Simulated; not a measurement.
# Pb2Br2Au2, a composed functional: a self-consistent calculation at fixed positions

Program: an electronic-structure code (development build), plane waves with its own PAW datasets. The cell is a known structure type with other elements put in, then strained and with its atoms displaced. It was generated, and needn't be a real material.

## Input

Lengths are in Å, energies in eV and positions fractional. Keys for the starting density, mixing and convergence are left out.

```yaml
crystal:
  lattice:
    - [4.596658, -0.003705, 0.047123]
    - [-2.301537, 3.95351, 0.000826]
    - [0.104453, 0.06242, 10.078612]
  atoms:
    - { symbol: Pb, position: [0.019396, 0.99367, 0.99432] }
    - { symbol: Pb, position: [0.986461, 0.972378, 0.513584] }
    - { symbol: Br, position: [0.333173, 0.670599, 0.752871] }
    - { symbol: Br, position: [0.656676, 0.330028, 0.260571] }
    - { symbol: Au, position: [0.35844, 0.681452, 0.249342] }
    - { symbol: Au, position: [0.680787, 0.353828, 0.743954] }
kpoints:
  mp_grid: { grid: [5, 5, 2], shift: [0.0, 0.0, 0.5] }
magnetization:
  spin_polarized: false
scf:
  occupations: { method: fermi_dirac }
  lower_state_search: "off"
hamiltonian:
  pseudopotentials: { kind: paw }
  xc: { exchange: { b88: 0.44, slater: 0.56 }, correlation: pbe }
basis:
  ecutwfc: 420
```

## Result

- Free energy: -54744.1748 eV per cell, -9124.0291 eV per atom (its zero depends on the PAW datasets)
- Energy extrapolated to zero smearing: -54744.1450 eV per cell
- Valence electrons: 80
- k-points at the start of the run: 25
- Spin: not polarised

Electrons near each atom are the smooth valence density's integral over a sphere (radii in Å: Pb 1.40, Br 1.40, Au 1.40). The spheres may overlap, only waves up to 11 Å⁻¹ are summed, and the values aren't ionic charges.

| Atom | Electrons |
|---|---|
| Pb 1 | 11.75 |
| Pb 2 | 11.76 |
| Br 3 | 6.06 |
| Br 4 | 6.06 |
| Au 5 | 17.73 |
| Au 6 | 17.74 |

Long-wave Fourier components of the smooth valence density, as its integral over the cell times exp(-iG·r), in electrons:

| h k l | d, Å | Re | Im |
|---|---|---|---|
| 0 0 1 | 10.076 | -0.88 | 1.57 |
| 0 0 2 | 5.038 | -20.2 | -1.56 |
| 1 -1 0 | 3.976 | 1.52 | -2.33 |
| 1 0 0 | 3.970 | -0.75 | 1.40 |
| 0 1 0 | 3.951 | -0.05 | 3.59 |
| 1 0 1 | 3.724 | -16.3 | 1.50 |
| 1 -1 1 | 3.713 | 18.1 | 0.72 |
| 0 1 1 | 3.694 | 17.0 | -1.92 |
| 1 -1 -1 | 3.684 | -17.6 | -0.38 |
| 1 0 -1 | 3.664 | 16.7 | -6.72 |
| 0 1 -1 | 3.663 | -15.8 | 1.10 |
| 0 0 3 | 3.359 | 2.00 | 3.02 |
| 1 0 2 | 3.155 | 32.0 | -2.31 |
| 1 -1 2 | 3.139 | 28.6 | -2.53 |

This state isn't known to be the ground state.
